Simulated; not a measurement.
# C4Mo8, r2SCAN: a self-consistent calculation at fixed positions

Program: an electronic-structure code (development build), plane waves with its own PAW datasets. The cell is strained, with displaced atoms. It was generated, and needn't be a real material.

## Input

Lengths are in Å, energies in eV and positions fractional. Keys for the starting density, mixing and convergence are left out.

```yaml
crystal:
  lattice:
    - [4.954304, 0.077357, -0.071119]
    - [0.098432, 6.154998, 0.155959]
    - [-0.078253, 0.134862, 5.276438]
  atoms:
    - { symbol: C, position: [0.997257, 0.371864, 0.265801] }
    - { symbol: C, position: [0.506191, 0.130207, 0.755595] }
    - { symbol: C, position: [0.003204, 0.639416, 0.745253] }
    - { symbol: C, position: [0.513325, 0.874037, 0.249945] }
    - { symbol: Mo, position: [0.253369, 0.124449, 0.091403] }
    - { symbol: Mo, position: [0.246461, 0.366432, 0.58168] }
    - { symbol: Mo, position: [0.742409, 0.37531, 0.909996] }
    - { symbol: Mo, position: [0.746732, 0.112261, 0.426045] }
    - { symbol: Mo, position: [0.760341, 0.874248, 0.916647] }
    - { symbol: Mo, position: [0.73821, 0.629184, 0.421794] }
    - { symbol: Mo, position: [0.255329, 0.630013, 0.085636] }
    - { symbol: Mo, position: [0.24183, 0.867484, 0.57774] }
kpoints:
  mp_grid: { grid: [4, 3, 4], shift: [0.0, 0.0, 0.0] }
magnetization:
  spin_polarized: false
scf:
  occupations: { method: gaussian, width: 0.0452 }
  lower_state_search: "off"
hamiltonian:
  pseudopotentials: { kind: paw }
  xc: r2scan
basis:
  ecutwfc: 500
```

## Result

- Free energy: -40747.3950 eV per cell, -3395.6162 eV per atom (its zero depends on the PAW datasets)
- Energy extrapolated to zero smearing: -40747.3911 eV per cell
- Valence electrons: 128
- k-points at the start of the run: 26
- Spin: not polarised

Electrons near each atom are the smooth valence density's integral over a sphere (radii in Å: C 1.06, Mo 1.40). The spheres may overlap, only waves up to 11 Å⁻¹ are summed, and the values aren't ionic charges.

| Atom | Electrons |
|---|---|
| C 1 | 4.02 |
| C 2 | 4.11 |
| C 3 | 4.12 |
| C 4 | 4.18 |
| Mo 5 | 12.74 |
| Mo 6 | 12.85 |
| Mo 7 | 12.67 |
| Mo 8 | 12.78 |
| Mo 9 | 12.82 |
| Mo 10 | 12.88 |
| Mo 11 | 12.68 |
| Mo 12 | 12.76 |

Long-wave Fourier components of the smooth valence density, as its integral over the cell times exp(-iG·r), in electrons:

| h k l | d, Å | Re | Im |
|---|---|---|---|
| 0 1 0 | 6.147 | 1.37 | 1.33 |
| 0 0 1 | 5.269 | -1.70 | 0.25 |
| 1 0 0 | 4.951 | -0.64 | 0.34 |
| 0 1 1 | 4.107 | 0.38 | -0.87 |
| 1 1 0 | 3.919 | -6.99 | 1.36 |
| 0 1 -1 | 3.902 | -0.99 | 0.75 |
| 1 -1 0 | 3.795 | -5.66 | -0.06 |
| 1 0 -1 | 3.664 | 1.16 | -1.17 |
| 1 0 1 | 3.555 | -2.26 | 0.97 |
| 1 -1 -1 | 3.164 | -7.94 | -0.96 |
| 1 1 1 | 3.158 | -6.78 | 1.47 |
| 1 1 -1 | 3.131 | 8.59 | -0.88 |
| 0 2 0 | 3.073 | -1.98 | 0.10 |
| 1 -1 1 | 3.002 | 7.08 | -1.57 |

This state isn't known to be the ground state.
